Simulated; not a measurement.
# In8Pt2Yb2, PBE: a self-consistent calculation at fixed positions

Program: an electronic-structure code (development build), plane waves with its own PAW datasets. The cell is strained, with displaced atoms. It was generated, and needn't be a real material.

## Input

Lengths are in Å, energies in eV and positions fractional. Keys for the starting density, mixing and convergence are left out.

```yaml
crystal:
  lattice:
    - [4.434845, 0.021225, -0.000894]
    - [2.177909, -8.143333, -0.007733]
    - [0.001512, -0.006617, -7.490286]
  atoms:
    - { symbol: In, position: [0.514542, 0.995499, 0.988084] }
    - { symbol: In, position: [0.478522, 0.02977, 0.510289] }
    - { symbol: Pt, position: [0.754811, 0.446139, 0.74643] }
    - { symbol: Pt, position: [0.243776, 0.551741, 0.249236] }
    - { symbol: In, position: [0.339229, 0.343031, 0.960397] }
    - { symbol: In, position: [0.683554, 0.632187, 0.465404] }
    - { symbol: In, position: [0.686511, 0.639754, 0.062372] }
    - { symbol: In, position: [0.330133, 0.36264, 0.5541] }
    - { symbol: Yb, position: [0.131395, 0.752591, 0.771762] }
    - { symbol: Yb, position: [0.879783, 0.249695, 0.235509] }
    - { symbol: In, position: [0.946652, 0.124406, 0.742139] }
    - { symbol: In, position: [0.057238, 0.885113, 0.240098] }
kpoints:
  mp_grid: { grid: [4, 3, 3], shift: [0.5, 0.0, 0.0] }
magnetization:
  spin_polarized: false
scf:
  occupations: { method: fermi_dirac }
  lower_state_search: "off"
hamiltonian:
  pseudopotentials: { kind: paw }
  xc: pbe
basis:
  ecutwfc: 420
```

## Result

- Free energy: -97423.5313 eV per cell, -8118.6276 eV per atom (its zero depends on the PAW datasets)
- Energy extrapolated to zero smearing: -97423.3834 eV per cell
- Valence electrons: 188
- k-points at the start of the run: 18
- Spin: not polarised

Electrons near each atom are the smooth valence density's integral over a sphere (radii in Å: In 1.40, Pt 1.40, Yb 1.40). The spheres may overlap, only waves up to 11 Å⁻¹ are summed, and the values aren't ionic charges.

| Atom | Electrons |
|---|---|
| In 1 | 11.54 |
| In 2 | 11.52 |
| Pt 3 | 17.14 |
| Pt 4 | 17.09 |
| In 5 | 11.61 |
| In 6 | 11.59 |
| In 7 | 11.61 |
| In 8 | 11.67 |
| Yb 9 | 22.00 |
| Yb 10 | 22.03 |
| In 11 | 11.62 |
| In 12 | 11.52 |

Long-wave Fourier components of the smooth valence density, as its integral over the cell times exp(-iG·r), in electrons:

| h k l | d, Å | Re | Im |
|---|---|---|---|
| 0 1 0 | 8.154 | -20.2 | -3.63 |
| 0 0 1 | 7.490 | 4.60 | 1.30 |
| 0 1 1 | 5.521 | -4.75 | 4.94 |
| 0 1 -1 | 5.511 | 9.12 | 1.29 |
| 1 0 0 | 4.290 | 9.64 | -0.50 |
| 1 1 0 | 4.269 | 18.6 | -0.30 |
| 0 2 0 | 4.077 | -4.82 | -2.81 |
| 0 0 2 | 3.745 | -32.5 | -4.80 |
| 1 0 -1 | 3.723 | -0.56 | 3.06 |
| 1 0 1 | 3.722 | 6.10 | -2.45 |
| 1 1 1 | 3.710 | -1.13 | 2.07 |
| 1 1 -1 | 3.707 | 5.46 | 1.80 |
| 0 2 1 | 3.583 | -15.0 | 4.21 |
| 0 2 -1 | 3.578 | 2.27 | 5.15 |

This state isn't known to be the ground state.
